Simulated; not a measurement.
# O2LiCr, a composed functional: a self-consistent calculation at fixed positions

Program: an electronic-structure code (development build), plane waves with its own PAW datasets. The cell is strained, with displaced atoms. It was generated, and needn't be a real material.

## Input

Lengths are in Å, energies in eV and positions fractional. Keys for the starting density, mixing and convergence are left out.

```yaml
crystal:
  lattice:
    - [2.983233, 0.009901, 0.005359]
    - [-1.483042, 2.716248, -0.014136]
    - [0.00317, -1.836064, 4.790509]
  atoms:
    - { symbol: O, position: [0.248812, 0.380824, 0.737284], spin: 0.0 }
    - { symbol: O, position: [0.781286, 0.511835, 0.322849], spin: 0.0 }
    - { symbol: Li, position: [0.960223, 0.930705, 0.000281], spin: 0.0 }
    - { symbol: Cr, position: [0.599569, 0.075584, 0.493238], spin: 3.0 }
kpoints:
  mp_grid: { grid: [7, 7, 4], shift: [0, 0, 0] }
magnetization:
  spin_polarized: true
scf:
  occupations: { method: fermi_dirac }
hamiltonian:
  pseudopotentials: { kind: paw }
  xc:
    exchange: hjs_pbesol
    correlation: pbesol
    exx: { coeff: 0.265, omega: 0.214 }
basis:
  ecutwfc: 420
```

## Result

- Free energy: -4688.7951 eV per cell, -1172.1988 eV per atom (its zero depends on the PAW datasets)
- Energy extrapolated to zero smearing: -4688.7951 eV per cell
- Valence electrons: 29
- k-points at the start of the run: 99
- Spin: collinear
- Total spin moment of the cell: about 3.0 μB

Electrons near each atom are the smooth valence density's integral over a sphere (radii in Å: O 0.95, Li 1.40, Cr 1.40). The spheres may overlap, only waves up to 11 Å⁻¹ are summed, and the values aren't ionic charges. The spin moments are the program's own, from other spheres that don't overlap.

| Atom | Electrons | Spin moment, μB |
|---|---|---|
| O 1 | 5.75 | 0.02 |
| O 2 | 5.85 | 0.05 |
| Li 3 | 2.96 | 0.00 |
| Cr 4 | 14.47 | 2.17 |

Long-wave Fourier components of the smooth valence density, as the integral over the cell of the density times exp(-iG·r), in electrons:

| h k l | d, Å | Re | Im |
|---|---|---|---|
| 0 0 1 | 4.783 | -12.0 | 0.11 |
| 0 1 -1 | 2.678 | -6.88 | 4.36 |
| 1 0 0 | 2.580 | -4.29 | 5.25 |
| 1 -1 0 | 2.563 | -4.31 | -0.10 |
| 0 1 0 | 2.537 | 1.94 | -5.53 |
| 1 0 -1 | 2.464 | 0.28 | -5.34 |
| 1 -1 1 | 2.458 | 3.37 | 3.37 |
| 0 0 2 | 2.391 | 3.47 | 3.08 |
| 0 1 -2 | 2.177 | 12.7 | 1.24 |
| 1 0 1 | 2.116 | 13.2 | -5.19 |
| 1 -1 -1 | 2.102 | 13.6 | -2.94 |
| 0 1 1 | 1.966 | -0.92 | 3.99 |
| 1 -1 2 | 1.938 | -4.08 | -0.80 |
| 1 0 -2 | 1.937 | -1.07 | 5.26 |

This state isn't known to be the ground state. A hybrid can settle in a wrong state on a partly filled d or f shell, so these values are doubtful.
